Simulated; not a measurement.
# Rh2BaSi2, r2SCAN: a self-consistent calculation at fixed positions

Program: an electronic-structure code (development build), plane waves with its own PAW datasets. The cell is a known structure type with other elements put in, then strained and with its atoms displaced. It was generated, and needn't be a real material.

## Input

Lengths are in Å, energies in eV and positions fractional. Keys for the starting density, mixing and convergence are left out.

```yaml
crystal:
  lattice:
    - [0.001521, 4.231307, 0.001833]
    - [4.212518, 0.001521, -0.005095]
    - [2.11434, 2.11378, -6.101394]
  atoms:
    - { symbol: Rh, position: [0.742806, 0.31172, 0.437523] }
    - { symbol: Rh, position: [0.274915, 0.772157, 0.484346] }
    - { symbol: Ba, position: [0.02701, 0.980065, 0.999698] }
    - { symbol: Si, position: [0.206686, 0.259611, 0.391226] }
    - { symbol: Si, position: [0.67118, 0.734083, 0.642891] }
kpoints:
  mp_grid: { grid: [5, 5, 3], shift: [0.0, 0.0, 0.0] }
magnetization:
  spin_polarized: false
scf:
  occupations: { method: fermi_dirac }
  lower_state_search: "off"
hamiltonian:
  pseudopotentials: { kind: paw }
  xc: r2scan
basis:
  ecutwfc: 500
```

## Result

- Free energy: -20074.4756 eV per cell, -4014.8951 eV per atom (its zero depends on the PAW datasets)
- Energy extrapolated to zero smearing: -20074.4255 eV per cell
- Valence electrons: 52
- k-points at the start of the run: 38
- Spin: not polarised

Electrons near each atom are the smooth valence density's integral over a sphere (radii in Å: Rh 1.40, Ba 1.40, Si 1.40). The spheres may overlap, only waves up to 11 Å⁻¹ are summed, and the values aren't ionic charges.

| Atom | Electrons |
|---|---|
| Rh 1 | 16.89 |
| Rh 2 | 16.87 |
| Ba 3 | 7.35 |
| Si 4 | 5.31 |
| Si 5 | 3.70 |

Long-wave Fourier components of the smooth valence density, as its integral over the cell times exp(-iG·r), in electrons:

| h k l | d, Å | Re | Im |
|---|---|---|---|
| 0 0 1 | 6.100 | -25.8 | -6.80 |
| 1 0 0 | 3.999 | 2.10 | -0.88 |
| 1 0 1 | 3.997 | 8.96 | -0.37 |
| 0 1 1 | 3.985 | 1.84 | 0.90 |
| 0 1 0 | 3.979 | 1.68 | 1.51 |
| 0 0 2 | 3.050 | 21.6 | 9.89 |
| 1 1 1 | 2.986 | -16.2 | 2.06 |
| 1 -1 0 | 2.984 | -15.3 | -4.51 |
| 1 0 -1 | 2.933 | 3.52 | 0.53 |
| 1 0 2 | 2.931 | -2.19 | -3.57 |
| 0 1 2 | 2.929 | 8.65 | 0.82 |
| 0 1 -1 | 2.922 | 9.51 | -2.09 |
| 1 1 2 | 2.683 | 21.0 | 2.88 |
| 1 -1 -1 | 2.683 | 21.1 | -1.99 |

This state isn't known to be the ground state.
